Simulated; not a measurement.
# Ru3B2Th, r2SCAN0: a self-consistent calculation at fixed positions

Program: an electronic-structure code (development build), plane waves with its own PAW datasets. The cell is strained, with displaced atoms. It was generated, and needn't be a real material.

## Input

Lengths are in Å, energies in eV and positions fractional. Keys for the starting density, mixing and convergence are left out.

```yaml
crystal:
  lattice:
    - [5.672807, -0.03196, 0.008377]
    - [-2.864082, 4.93442, 0.017062]
    - [0.004652, 0.013627, 3.111301]
  atoms:
    - { symbol: Ru, position: [0.495478, 0.978137, 0.434738] }
    - { symbol: Ru, position: [0.504425, 0.495769, 0.487233] }
    - { symbol: Ru, position: [0.973058, 0.4935, 0.471917] }
    - { symbol: B, position: [0.338738, 0.682969, 0.004628] }
    - { symbol: B, position: [0.665186, 0.329108, 0.994124] }
    - { symbol: Th, position: [0.021656, 0.003509, 0.035858] }
kpoints:
  mp_grid: { grid: [2, 2, 4], shift: [0, 0, 0] }
magnetization:
  spin_polarized: false
scf:
  occupations: { method: fermi_dirac }
hamiltonian:
  pseudopotentials: { kind: paw }
  xc: r2scan0
basis:
  ecutwfc: 500
```

## Result

The hybrid ran on the mesh above. Its free energy and density were then corrected to a 4×4×6 mesh, by adding the change that an r2SCAN run showed between the two meshes.

- Free energy: -31224.5835 eV per cell, -5204.0973 eV per atom (its zero depends on the PAW datasets)
- Valence electrons: 66
- k-points at the start of the run: 12
- Spin: not polarised

Electrons near each atom are the smooth valence density's integral over a sphere (radii in Å: Ru 1.40, B 1.15, Th 1.40). The spheres may overlap, only waves up to 11 Å⁻¹ are summed, and the values aren't ionic charges.

| Atom | Electrons |
|---|---|
| Ru 1 | 15.54 |
| Ru 2 | 15.39 |
| Ru 3 | 15.44 |
| B 4 | 2.97 |
| B 5 | 3.00 |
| Th 6 | 8.54 |

Long-wave Fourier components of the smooth valence density, as its integral over the cell times exp(-iG·r), in electrons:

| h k l | d, Å | Re | Im |
|---|---|---|---|
| 1 -1 0 | 4.938 | -7.87 | -1.92 |
| 0 1 0 | 4.918 | -7.72 | 0.82 |
| 1 0 0 | 4.890 | -8.17 | 1.20 |
| 0 0 1 | 3.111 | -22.2 | -7.55 |
| 1 -2 0 | 2.853 | -3.37 | 3.71 |
| 2 -1 0 | 2.836 | -3.33 | -3.52 |
| 1 1 0 | 2.825 | -3.36 | -4.16 |
| 0 1 1 | 2.640 | 11.3 | -2.38 |
| 1 -1 -1 | 2.634 | 8.92 | -3.23 |
| 1 0 1 | 2.633 | 9.53 | 0.25 |
| 1 -1 1 | 2.630 | 9.16 | 3.94 |
| 0 1 -1 | 2.619 | 10.3 | 1.29 |
| 1 0 -1 | 2.617 | 9.39 | -3.74 |
| 2 -2 0 | 2.469 | 24.3 | -1.13 |

This state isn't known to be the ground state.
